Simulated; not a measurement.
# Ge4Ce2, a composed functional: a self-consistent calculation at fixed positions

Program: an electronic-structure code (development build), plane waves with its own PAW datasets. The cell is a slab in vacuum. It was generated, and needn't be a real material.

## Input

Lengths are in Å, energies in eV and positions fractional. Keys for the starting density, mixing and convergence are left out.

```yaml
crystal:
  lattice:
    - [4.246931, 0.0, 0.0]
    - [0.010635, 4.285061, 0.0]
    - [0.0, 0.0, 15.126188]
  atoms:
    - { symbol: Ge, position: [0.806255, 0.783243, 0.355351] }
    - { symbol: Ge, position: [0.290259, 0.799961, 0.122108] }
    - { symbol: Ge, position: [0.814332, 0.284519, 0.431962] }
    - { symbol: Ge, position: [0.7979, 0.794858, 0.196319] }
    - { symbol: Ce, position: [0.299801, 0.283959, 0.278555], spin: 1.0 }
    - { symbol: Ce, position: [0.804442, 0.288441, 0.039233], spin: 1.0 }
kpoints:
  mp_grid: { grid: [4, 4, 1], shift: [0.0, 0.5, 0.0] }
magnetization:
  spin_polarized: true
scf:
  occupations: { method: fermi_dirac, width: 0.0405 }
hamiltonian:
  pseudopotentials: { kind: paw }
  xc: { exchange: { pbe: 0.3, rpbe: 0.7 }, correlation: lyp }
basis:
  ecutwfc: 420
```

## Result

- Free energy: -30349.7930 eV per cell, -5058.2988 eV per atom (its zero depends on the PAW datasets)
- Energy extrapolated to zero smearing: -30349.7670 eV per cell
- Valence electrons: 80
- k-points at the start of the run: 8
- Spin: collinear
- Total spin moment of the cell: about 2.3 μB

Electrons near each atom are the smooth valence density's integral over a sphere (radii in Å: Ge 1.40, Ce 1.40). The spheres may overlap, only waves up to 11 Å⁻¹ are summed, and the values aren't ionic charges. The spin moments are the program's own, from other spheres that don't overlap.

| Atom | Electrons | Spin moment, μB |
|---|---|---|
| Ge 1 | 13.19 | 0.00 |
| Ge 2 | 13.16 | -0.01 |
| Ge 3 | 12.91 | 0.03 |
| Ge 4 | 13.31 | 0.00 |
| Ce 5 | 9.36 | 0.76 |
| Ce 6 | 9.32 | 1.18 |

Long-wave Fourier components of the smooth valence density, as the integral over the cell of the density times exp(-iG·r), in electrons:

| h k l | d, Å | Re | Im |
|---|---|---|---|
| 0 0 1 | 15.126 | 2.46 | -53.2 |
| 0 0 2 | 7.563 | -4.91 | -0.18 |
| 0 0 3 | 5.042 | -0.42 | -17.6 |
| 0 1 0 | 4.285 | 3.41 | 7.94 |
| 1 0 0 | 4.247 | 9.06 | 20.7 |
| 0 1 1 | 4.123 | 16.4 | 4.98 |
| 0 1 -1 | 4.123 | -10.4 | 13.7 |
| 1 0 1 | 4.089 | 5.58 | -17.4 |
| 1 0 -1 | 4.089 | -15.0 | -8.20 |
| 0 0 4 | 3.781 | -11.3 | 5.67 |
| 0 1 2 | 3.728 | 9.24 | -21.4 |
| 0 1 -2 | 3.728 | -18.0 | -12.3 |
| 1 0 2 | 3.703 | -13.6 | 11.9 |
| 1 0 -2 | 3.703 | 19.2 | 0.21 |

This state isn't known to be the ground state. An open f shell has many self-consistent states, and a run often ends in a higher one.
